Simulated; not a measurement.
# Br6PdCs2, r2SCAN: a self-consistent calculation at fixed positions

Program: an electronic-structure code (development build), plane waves with its own PAW datasets. The cell is a crystal's, with a point defect. It was generated, and needn't be a real material.

## Input

Lengths are in Å, energies in eV and positions fractional. Keys for the starting density, mixing and convergence are left out.

```yaml
crystal:
  lattice:
    - [-0.133676, 5.613334, 5.555449]
    - [5.38481, 0.031873, 5.3899]
    - [5.461507, 5.524482, -0.044824]
  atoms:
    - { symbol: Br, position: [0.798936, 0.192124, 0.210631] }
    - { symbol: Br, position: [0.219233, 0.788265, 0.209778] }
    - { symbol: Br, position: [0.221623, 0.787167, 0.787877] }
    - { symbol: Br, position: [0.788502, 0.211605, 0.783183] }
    - { symbol: Pd, position: [0.223927, 0.195132, 0.796434] }
    - { symbol: Br, position: [0.794193, 0.797093, 0.196947] }
    - { symbol: Br, position: [0.996559, 0.99111, 0.010404] }
    - { symbol: Cs, position: [0.25102, 0.253298, 0.242458] }
    - { symbol: Cs, position: [0.746609, 0.739521, 0.749076] }
kpoints:
  mp_grid: { grid: [3, 3, 3], shift: [0.5, 0.5, 0.0] }
magnetization:
  spin_polarized: false
scf:
  occupations: { method: fermi_dirac }
  lower_state_search: "off"
hamiltonian:
  pseudopotentials: { kind: paw }
  xc: r2scan
basis:
  ecutwfc: 500
```

## Result

- Free energy: -35114.0557 eV per cell, -3901.5617 eV per atom (its zero depends on the PAW datasets)
- Energy extrapolated to zero smearing: -35113.9925 eV per cell
- Valence electrons: 78
- k-points at the start of the run: 14
- Spin: not polarised

Electrons near each atom are the smooth valence density's integral over a sphere (radii in Å: Br 1.40, Pd 1.40, Cs 1.40). The spheres may overlap, only waves up to 11 Å⁻¹ are summed, and the values aren't ionic charges.

| Atom | Electrons |
|---|---|
| Br 1 | 6.28 |
| Br 2 | 6.17 |
| Br 3 | 6.18 |
| Br 4 | 6.15 |
| Pd 5 | 17.24 |
| Br 6 | 6.38 |
| Br 7 | 6.95 |
| Cs 8 | 6.67 |
| Cs 9 | 6.67 |

Long-wave Fourier components of the smooth valence density, as its integral over the cell times exp(-iG·r), in electrons:

| h k l | d, Å | Re | Im |
|---|---|---|---|
| 1 0 0 | 6.515 | 15.0 | -10.6 |
| 0 0 1 | 6.378 | 17.8 | 9.90 |
| 1 1 1 | 6.306 | 16.6 | -10.0 |
| 0 1 0 | 6.258 | 18.1 | -9.20 |
| 1 0 1 | 5.552 | 14.8 | -2.97 |
| 1 1 0 | 5.491 | -4.01 | -5.10 |
| 0 1 1 | 5.487 | 15.5 | -0.03 |
| 1 0 -1 | 3.957 | -2.06 | -3.60 |
| 2 1 1 | 3.947 | -3.07 | -2.84 |
| 1 -1 0 | 3.922 | 16.1 | -1.54 |
| 1 1 2 | 3.884 | 16.0 | -0.32 |
| 0 1 -1 | 3.863 | -1.07 | -4.86 |
| 1 2 1 | 3.809 | -1.33 | -4.91 |
| 2 0 1 | 3.382 | 1.85 | -9.53 |

This state isn't known to be the ground state.
